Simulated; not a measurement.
# In2Br2, LC-ωPBE: a self-consistent calculation at fixed positions

Program: an electronic-structure code (development build), plane waves with its own PAW datasets. The cell is strained, with displaced atoms. It was generated, and needn't be a real material.

## Input

Lengths are in Å, energies in eV and positions fractional. Keys for the starting density, mixing and convergence are left out.

```yaml
crystal:
  lattice:
    - [4.515597, 0.00057, -0.000837]
    - [2.257007, -6.269771, -0.000261]
    - [0.000888, 0.00012, -4.787646]
  atoms:
    - { symbol: In, position: [0.367113, 0.245459, 0.75851] }
    - { symbol: In, position: [0.644268, 0.76695, 0.283224] }
    - { symbol: Br, position: [0.170293, 0.669824, 0.806634] }
    - { symbol: Br, position: [0.844796, 0.349284, 0.28053] }
kpoints:
  mp_grid: { grid: [3, 2, 2], shift: [0, 0, 0] }
magnetization:
  spin_polarized: false
scf:
  occupations: { method: fermi_dirac }
hamiltonian:
  pseudopotentials: { kind: paw }
  xc: lc_wpbe
basis:
  ecutwfc: 420
```

## Result

The hybrid ran on the mesh above. Its free energy and density were then corrected to a 4×3×4 mesh, by adding the change that a PBE run showed between the two meshes.

- Free energy: -16762.1859 eV per cell, -4190.5465 eV per atom (its zero depends on the PAW datasets)
- Valence electrons: 40
- k-points at the start of the run: 8
- Spin: not polarised

Electrons near each atom are the smooth valence density's integral over a sphere (radii in Å: In 1.40, Br 1.40). The spheres may overlap, only waves up to 11 Å⁻¹ are summed, and the values aren't ionic charges.

| Atom | Electrons |
|---|---|
| In 1 | 11.26 |
| In 2 | 11.27 |
| Br 3 | 6.14 |
| Br 4 | 6.15 |

Long-wave Fourier components of the smooth valence density, as the integral over the cell of the density times exp(-iG·r), in electrons:

| h k l | d, Å | Re | Im |
|---|---|---|---|
| 0 1 0 | 6.270 | -4.53 | 0.32 |
| 0 0 1 | 4.788 | -0.76 | -0.02 |
| 1 0 0 | 4.249 | -7.62 | 0.22 |
| 1 1 0 | 4.248 | -11.4 | 0.73 |
| 0 1 -1 | 3.805 | -11.4 | -0.27 |
| 0 1 1 | 3.805 | 10.5 | -0.63 |
| 1 0 1 | 3.179 | 18.1 | -3.96 |
| 1 1 1 | 3.178 | -13.3 | 3.77 |
| 1 0 -1 | 3.177 | -16.2 | -2.25 |
| 1 1 -1 | 3.177 | 16.2 | 1.58 |
| 0 2 0 | 3.135 | -17.8 | 1.52 |
| 1 -1 0 | 3.068 | 4.86 | -0.04 |
| 1 2 0 | 3.067 | 2.11 | 0.08 |
| 0 2 -1 | 2.623 | -4.91 | -0.67 |

This state isn't known to be the ground state.
